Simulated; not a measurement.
# IrCeYbIn8, PBE: a self-consistent calculation at fixed positions

Program: an electronic-structure code (development build), plane waves with its own PAW datasets. The cell is a crystal's, with a point defect. It was generated, and needn't be a real material.

## Input

Lengths are in Å, energies in eV and positions fractional. Keys for the starting density, mixing and convergence are left out.

```yaml
crystal:
  lattice:
    - [4.628074, 0.013369, 0.012055]
    - [0.013369, 4.725298, 0.029356]
    - [0.031473, 0.076643, 12.300604]
  atoms:
    - { symbol: Ir, position: [0.003767, 0.987926, 0.518357] }
    - { symbol: Ce, position: [0.011191, 0.933639, 0.811241] }
    - { symbol: Yb, position: [0.973465, 0.005022, 0.213316] }
    - { symbol: In, position: [0.399437, 0.981216, 0.983096] }
    - { symbol: In, position: [0.917112, 0.533133, 0.999648] }
    - { symbol: In, position: [0.947504, 0.569418, 0.619489] }
    - { symbol: In, position: [0.431642, 0.002455, 0.625851] }
    - { symbol: In, position: [0.036057, 0.508877, 0.385089] }
    - { symbol: In, position: [0.425326, 0.020572, 0.39031] }
    - { symbol: In, position: [0.489063, 0.521238, 0.797584] }
    - { symbol: In, position: [0.53793, 0.552866, 0.220749] }
kpoints:
  mp_grid: { grid: [4, 4, 2], shift: [0.0, 0.0, 0.5] }
magnetization:
  spin_polarized: false
scf:
  occupations: { method: fermi_dirac }
  lower_state_search: "off"
hamiltonian:
  pseudopotentials: { kind: paw }
  xc: pbe
basis:
  ecutwfc: 420
```

## Result

- Free energy: -77088.7533 eV per cell, -7008.0685 eV per atom (its zero depends on the PAW datasets)
- Energy extrapolated to zero smearing: -77088.5853 eV per cell
- Valence electrons: 157
- k-points at the start of the run: 16
- Spin: not polarised

Electrons near each atom are the smooth valence density's integral over a sphere (radii in Å: Ir 1.40, Ce 1.40, Yb 1.40, In 1.40). The spheres may overlap, only waves up to 11 Å⁻¹ are summed, and the values aren't ionic charges.

| Atom | Electrons |
|---|---|
| Ir 1 | 16.29 |
| Ce 2 | 9.52 |
| Yb 3 | 22.06 |
| In 4 | 11.49 |
| In 5 | 11.44 |
| In 6 | 11.79 |
| In 7 | 11.75 |
| In 8 | 11.56 |
| In 9 | 11.65 |
| In 10 | 11.55 |
| In 11 | 11.49 |

Long-wave Fourier components of the smooth valence density, as its integral over the cell times exp(-iG·r), in electrons:

| h k l | d, Å | Re | Im |
|---|---|---|---|
| 0 0 1 | 12.300 | -12.8 | -8.14 |
| 0 0 2 | 6.150 | -4.85 | -2.03 |
| 0 1 0 | 4.725 | 22.3 | 15.0 |
| 1 0 0 | 4.628 | 23.0 | -4.57 |
| 0 1 1 | 4.429 | -16.1 | -7.42 |
| 0 1 -1 | 4.393 | -6.23 | 11.0 |
| 1 0 1 | 4.339 | -7.11 | -6.22 |
| 1 0 -1 | 4.324 | -14.5 | 17.7 |
| 0 0 3 | 4.100 | -1.87 | 19.2 |
| 0 1 2 | 3.769 | 8.79 | -9.27 |
| 0 1 -2 | 3.724 | 3.65 | 6.88 |
| 1 0 2 | 3.707 | 16.3 | -15.0 |
| 1 0 -2 | 3.689 | -1.49 | 3.69 |
| 1 1 0 | 3.316 | 3.04 | -11.2 |

This state isn't known to be the ground state.
